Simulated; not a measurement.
# Cs3Lu, PBE: a self-consistent calculation at fixed positions

Program: an electronic-structure code (development build), plane waves with its own PAW datasets. The cell is a known structure type with other elements put in, at an estimated volume. It was generated, and needn't be a real material.

## Input

Lengths are in Å, energies in eV and positions fractional. Keys for the starting density, mixing and convergence are left out.

```yaml
crystal:
  lattice:
    - [5.307993, 0.0, 0.0]
    - [0.0, 5.307993, 0.0]
    - [0.0, 0.0, 5.307993]
  atoms:
    - { symbol: Cs, position: [0.0, 0.5, 0.5] }
    - { symbol: Cs, position: [0.5, 0.0, 0.5] }
    - { symbol: Cs, position: [0.5, 0.5, 0.0] }
    - { symbol: Lu, position: [0.0, 0.0, 0.0] }
kpoints:
  mp_grid: { grid: [4, 4, 4], shift: [0.5, 0.5, 0.5] }
magnetization:
  spin_polarized: false
scf:
  occupations: { method: gaussian, width: 0.1301 }
  lower_state_search: "off"
hamiltonian:
  pseudopotentials: { kind: paw }
  xc: pbe
basis:
  ecutwfc: 420
```

## Result

- Free energy: -31739.8718 eV per cell, -7934.9680 eV per atom (its zero depends on the PAW datasets)
- Energy extrapolated to zero smearing: -31739.8208 eV per cell
- Valence electrons: 52
- k-points at the start of the run: 4
- Spin: not polarised

Electrons near each atom are the smooth valence density's integral over a sphere (radii in Å: Cs 1.40, Lu 1.40). The spheres may overlap, only waves up to 11 Å⁻¹ are summed, and the values aren't ionic charges.

| Atom | Electrons |
|---|---|
| Cs 1 | 6.76 |
| Cs 2 | 6.76 |
| Cs 3 | 6.76 |
| Lu 4 | 22.84 |

Long-wave Fourier components of the smooth valence density, as its integral over the cell times exp(-iG·r), in electrons:

| h k l | d, Å | Re | Im |
|---|---|---|---|
| 0 0 1 | 5.308 | 15.7 | 0.00 |
| 0 1 0 | 5.308 | 15.7 | 0.00 |
| 1 0 0 | 5.308 | 15.7 | 0.00 |
| 0 1 1 | 3.753 | 14.8 | 0.00 |
| 0 1 -1 | 3.753 | 14.8 | 0.00 |
| 1 0 1 | 3.753 | 14.8 | 0.00 |
| 1 0 -1 | 3.753 | 14.8 | 0.00 |
| 1 1 0 | 3.753 | 14.8 | 0.00 |
| 1 -1 0 | 3.753 | 14.8 | 0.00 |
| 1 1 1 | 3.065 | 26.5 | 0.00 |
| 1 1 -1 | 3.065 | 26.5 | 0.00 |
| 1 -1 1 | 3.065 | 26.5 | 0.00 |
| 1 -1 -1 | 3.065 | 26.5 | 0.00 |
| 0 0 2 | 2.654 | 22.5 | 0.00 |

This state isn't known to be the ground state.
